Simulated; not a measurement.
# Ir4Nd2, r2SCAN: a self-consistent calculation at fixed positions

Program: an electronic-structure code (development build), plane waves with its own PAW datasets. The cell is a known structure type with other elements put in, at an estimated volume. It was generated, and needn't be a real material.

## Input

Lengths are in Å, energies in eV and positions fractional. Keys for the starting density, mixing and convergence are left out.

```yaml
crystal:
  lattice:
    - [0.0, 3.804249, 3.804249]
    - [3.804249, 0.0, 3.804249]
    - [3.804249, 3.804249, 0.0]
  atoms:
    - { symbol: Ir, position: [0.625, 0.625, 0.625] }
    - { symbol: Ir, position: [0.125, 0.625, 0.625] }
    - { symbol: Ir, position: [0.625, 0.625, 0.125] }
    - { symbol: Ir, position: [0.625, 0.125, 0.625] }
    - { symbol: Nd, position: [0.0, 0.0, 0.0] }
    - { symbol: Nd, position: [0.25, 0.25, 0.25] }
kpoints:
  mp_grid: { grid: [4, 4, 4], shift: [0.0, 0.0, 0.0] }
magnetization:
  spin_polarized: false
scf:
  occupations: { method: fermi_dirac }
  lower_state_search: standard
hamiltonian:
  pseudopotentials: { kind: paw }
  xc: r2scan
basis:
  ecutwfc: 500
```

## Result

- Free energy: -62484.8657 eV per cell, -10414.1443 eV per atom (its zero depends on the PAW datasets)
- Energy extrapolated to zero smearing: -62484.5307 eV per cell
- Valence electrons: 96
- k-points at the start of the run: 36 (the crystal's symmetry wasn't imposed)
- Spin: not polarised

Electrons near each atom are the smooth valence density's integral over a sphere (radii in Å: Ir 1.40, Nd 1.40). The spheres may overlap, only waves up to 11 Å⁻¹ are summed, and the values aren't ionic charges.

| Atom | Electrons |
|---|---|
| Ir 1 | 16.14 |
| Ir 2 | 16.14 |
| Ir 3 | 16.14 |
| Ir 4 | 16.14 |
| Nd 5 | 11.63 |
| Nd 6 | 11.63 |

Long-wave Fourier components of the smooth valence density, as its integral over the cell times exp(-iG·r), in electrons:

| h k l | d, Å | Re | Im |
|---|---|---|---|
| 0 0 1 | 4.393 | -9.10 | 9.10 |
| 0 1 0 | 4.393 | -9.09 | 9.09 |
| 1 0 0 | 4.393 | -9.10 | 9.10 |
| 1 1 1 | 4.393 | -9.10 | -9.10 |
| 0 1 -1 | 2.690 | 11.0 | 0.00 |
| 1 0 -1 | 2.690 | 11.0 | 0.00 |
| 1 1 2 | 2.690 | 11.0 | 0.00 |
| 1 2 1 | 2.690 | 11.0 | 0.00 |
| 1 -1 0 | 2.690 | 11.0 | 0.00 |
| 2 1 1 | 2.690 | 11.0 | 0.00 |
| 0 1 2 | 2.294 | 14.4 | 14.4 |
| 0 2 1 | 2.294 | 14.4 | 14.4 |
| 1 0 2 | 2.294 | 14.4 | 14.4 |
| 1 1 -1 | 2.294 | 14.4 | -14.4 |

This state isn't known to be the ground state.
